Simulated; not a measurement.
# Te8Mg6, r2SCAN: a self-consistent calculation at fixed positions

Program: an electronic-structure code (development build), plane waves with its own PAW datasets. The cell is a known structure type with other elements put in, at an estimated volume. It was generated, and needn't be a real material.

## Input

Lengths are in Å, energies in eV and positions fractional. Keys for the starting density, mixing and convergence are left out.

```yaml
crystal:
  lattice:
    - [-4.514981, 4.514981, 4.514981]
    - [4.514981, -4.514981, 4.514981]
    - [4.514981, 4.514981, -4.514981]
  atoms:
    - { symbol: Te, position: [0.166, 0.166, 0.166] }
    - { symbol: Te, position: [0.834, 0.5, 0.0] }
    - { symbol: Te, position: [0.5, 0.0, 0.334] }
    - { symbol: Te, position: [0.0, 0.834, 0.5] }
    - { symbol: Te, position: [0.334, 0.5, 0.0] }
    - { symbol: Te, position: [0.666, 0.666, 0.666] }
    - { symbol: Te, position: [0.0, 0.334, 0.5] }
    - { symbol: Te, position: [0.5, 0.0, 0.834] }
    - { symbol: Mg, position: [0.25, 0.625, 0.375] }
    - { symbol: Mg, position: [0.375, 0.25, 0.625] }
    - { symbol: Mg, position: [0.75, 0.875, 0.125] }
    - { symbol: Mg, position: [0.125, 0.75, 0.875] }
    - { symbol: Mg, position: [0.625, 0.375, 0.25] }
    - { symbol: Mg, position: [0.875, 0.125, 0.75] }
kpoints:
  mp_grid: { grid: [3, 3, 3], shift: [0.0, 0.0, 0.0] }
magnetization:
  spin_polarized: false
scf:
  occupations: { method: fermi_dirac, width: 0.0743 }
  lower_state_search: "off"
hamiltonian:
  pseudopotentials: { kind: paw }
  xc: r2scan
basis:
  ecutwfc: 500
```

## Result

- Free energy: -67522.3124 eV per cell, -4823.0223 eV per atom (its zero depends on the PAW datasets)
- Energy extrapolated to zero smearing: -67522.2050 eV per cell
- Valence electrons: 188
- k-points at the start of the run: 4
- Spin: not polarised

Electrons near each atom are the smooth valence density's integral over a sphere (radii in Å: Te 1.40, Mg 1.40). The spheres may overlap, only waves up to 11 Å⁻¹ are summed, and the values aren't ionic charges.

| Atom | Electrons |
|---|---|
| Te 1 | 14.14 |
| Te 2 | 14.14 |
| Te 3 | 14.14 |
| Te 4 | 14.14 |
| Te 5 | 14.14 |
| Te 6 | 14.14 |
| Te 7 | 14.14 |
| Te 8 | 14.14 |
| Mg 9 | 8.68 |
| Mg 10 | 8.68 |
| Mg 11 | 8.68 |
| Mg 12 | 8.68 |
| Mg 13 | 8.68 |
| Mg 14 | 8.68 |

Long-wave Fourier components of the smooth valence density, as its integral over the cell times exp(-iG·r), in electrons:

| h k l | d, Å | Re | Im |
|---|---|---|---|
| 0 1 1 | 3.687 | -17.7 | 2.28 |
| 0 1 -2 | 3.687 | -17.7 | 2.28 |
| 1 0 1 | 3.687 | -17.7 | 2.28 |
| 1 0 -2 | 3.687 | 17.7 | -2.28 |
| 1 -2 0 | 3.687 | -17.7 | 2.28 |
| 1 -2 1 | 3.687 | 17.7 | -2.28 |
| 2 0 -1 | 3.687 | -17.7 | -2.28 |
| 2 -1 0 | 3.687 | 17.7 | 2.28 |
| 2 -1 -1 | 3.687 | 17.7 | 2.28 |
| 0 2 -1 | 3.687 | 17.7 | 2.28 |
| 1 1 0 | 3.687 | -17.7 | 2.28 |
| 1 1 -2 | 3.687 | 17.7 | -2.28 |
| 0 0 2 | 3.193 | 5.81 | 0.00 |
| 0 2 0 | 3.193 | 5.81 | 0.00 |

This state isn't known to be the ground state.
